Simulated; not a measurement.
# ReBr6Cs2, PBE: a self-consistent calculation at fixed positions

Program: an electronic-structure code (development build), plane waves with its own PAW datasets. The cell is a known structure type with other elements put in, at an estimated volume. It was generated, and needn't be a real material.

## Input

Lengths are in Å, energies in eV and positions fractional. Keys for the starting density, mixing and convergence are left out.

```yaml
crystal:
  lattice:
    - [0.0, 5.280533, 5.280533]
    - [5.280533, 0.0, 5.280533]
    - [5.280533, 5.280533, 0.0]
  atoms:
    - { symbol: Re, position: [0.0, 0.0, 0.0] }
    - { symbol: Br, position: [0.761, 0.239, 0.239] }
    - { symbol: Br, position: [0.239, 0.761, 0.239] }
    - { symbol: Br, position: [0.239, 0.761, 0.761] }
    - { symbol: Br, position: [0.761, 0.239, 0.761] }
    - { symbol: Br, position: [0.239, 0.239, 0.761] }
    - { symbol: Br, position: [0.761, 0.761, 0.239] }
    - { symbol: Cs, position: [0.25, 0.25, 0.25] }
    - { symbol: Cs, position: [0.75, 0.75, 0.75] }
kpoints:
  mp_grid: { grid: [3, 3, 3], shift: [0.0, 0.0, 0.0] }
magnetization:
  spin_polarized: false
scf:
  occupations: { method: tetrahedron }
  lower_state_search: "off"
hamiltonian:
  pseudopotentials: { kind: paw }
  xc: pbe
basis:
  ecutwfc: 420
```

## Result

- Free energy: -38917.2782 eV per cell, -4324.1420 eV per atom (its zero depends on the PAW datasets)
- Valence electrons: 75
- k-points at the start of the run: 4
- Spin: not polarised

Electrons near each atom are the smooth valence density's integral over a sphere (radii in Å: Re 1.40, Br 1.40, Cs 1.40). The spheres may overlap, only waves up to 11 Å⁻¹ are summed, and the values aren't ionic charges.

| Atom | Electrons |
|---|---|
| Re 1 | 13.48 |
| Br 2 | 6.11 |
| Br 3 | 6.11 |
| Br 4 | 6.11 |
| Br 5 | 6.11 |
| Br 6 | 6.11 |
| Br 7 | 6.11 |
| Cs 8 | 6.70 |
| Cs 9 | 6.70 |

Long-wave Fourier components of the smooth valence density, as its integral over the cell times exp(-iG·r), in electrons:

| h k l | d, Å | Re | Im |
|---|---|---|---|
| 0 0 1 | 6.097 | 15.0 | 0.00 |
| 0 1 0 | 6.097 | 15.0 | 0.00 |
| 1 0 0 | 6.097 | 15.0 | 0.00 |
| 1 1 1 | 6.097 | 15.0 | 0.00 |
| 0 1 1 | 5.280 | 10.5 | 0.00 |
| 1 0 1 | 5.280 | 10.5 | 0.00 |
| 1 1 0 | 5.280 | 10.5 | 0.00 |
| 0 1 -1 | 3.734 | 10.6 | 0.00 |
| 1 0 -1 | 3.734 | 10.6 | 0.00 |
| 1 1 2 | 3.734 | 10.6 | 0.00 |
| 1 2 1 | 3.734 | 10.6 | 0.00 |
| 1 -1 0 | 3.734 | 10.6 | 0.00 |
| 2 1 1 | 3.734 | 10.6 | 0.00 |
| 0 1 2 | 3.184 | 8.20 | 0.00 |

This state isn't known to be the ground state.
